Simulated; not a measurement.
# SrCoF2, r2SCAN50: a self-consistent calculation at fixed positions

Program: an electronic-structure code (development build), plane waves with its own PAW datasets. The cell is a known structure type with other elements put in, at an estimated volume. It was generated, and needn't be a real material.

## Input

Lengths are in Å, energies in eV and positions fractional. Keys for the starting density, mixing and convergence are left out.

```yaml
crystal:
  lattice:
    - [4.113187, 0.0, 0.0]
    - [0.0, 4.113187, 0.0]
    - [0.0, 0.0, 3.581131]
  atoms:
    - { symbol: Sr, position: [0.5, 0.5, 0.5] }
    - { symbol: Co, position: [0.0, 0.0, 0.0], spin: 3.0 }
    - { symbol: F, position: [0.5, 0.0, 0.0] }
    - { symbol: F, position: [0.0, 0.5, 0.0] }
kpoints:
  mp_grid: { grid: [5, 5, 5], shift: [0, 0, 0] }
magnetization:
  spin_polarized: true
scf:
  occupations: { method: cold, width: 0.0566 }
hamiltonian:
  pseudopotentials: { kind: paw }
  xc: r2scan50
basis:
  ecutwfc: 500
```

## Result

- Free energy: -10303.3158 eV per cell, -2575.8289 eV per atom (its zero depends on the PAW datasets)
- Energy extrapolated to zero smearing: -10303.3158 eV per cell
- Valence electrons: 41
- k-points at the start of the run: 18
- Spin: collinear
- Total spin moment of the cell: about 1.0 μB

Electrons near each atom are the smooth valence density's integral over a sphere (radii in Å: Sr 1.40, Co 1.39, F 0.96). The spheres may overlap, only waves up to 11 Å⁻¹ are summed, and the values aren't ionic charges. The spin moments are the program's own, from other spheres that don't overlap.

| Atom | Electrons | Spin moment, μB |
|---|---|---|
| Sr 1 | 7.92 | -0.07 |
| Co 2 | 16.57 | 1.78 |
| F 3 | 6.80 | -0.03 |
| F 4 | 6.80 | -0.03 |

Long-wave Fourier components of the smooth valence density, as its integral over the cell times exp(-iG·r), in electrons:

| h k l | d, Å | Re | Im |
|---|---|---|---|
| 0 1 0 | 4.113 | 8.35 | 0.00 |
| 1 0 0 | 4.113 | 8.35 | 0.00 |
| 0 0 1 | 3.581 | 19.9 | 0.00 |
| 1 1 0 | 2.909 | 6.17 | 0.00 |
| 1 -1 0 | 2.909 | 6.17 | 0.00 |
| 0 1 1 | 2.701 | 16.0 | 0.00 |
| 0 1 -1 | 2.701 | 16.0 | 0.00 |
| 1 0 1 | 2.701 | 16.0 | 0.00 |
| 1 0 -1 | 2.701 | 16.0 | 0.00 |
| 1 1 1 | 2.258 | -1.43 | 0.00 |
| 1 1 -1 | 2.258 | -1.43 | 0.00 |
| 1 -1 1 | 2.258 | -1.43 | 0.00 |
| 1 -1 -1 | 2.258 | -1.43 | 0.00 |
| 0 2 0 | 2.057 | 20.8 | 0.00 |

This state isn't known to be the ground state. A hybrid can settle in a wrong state on a partly filled d or f shell, so these values are doubtful.
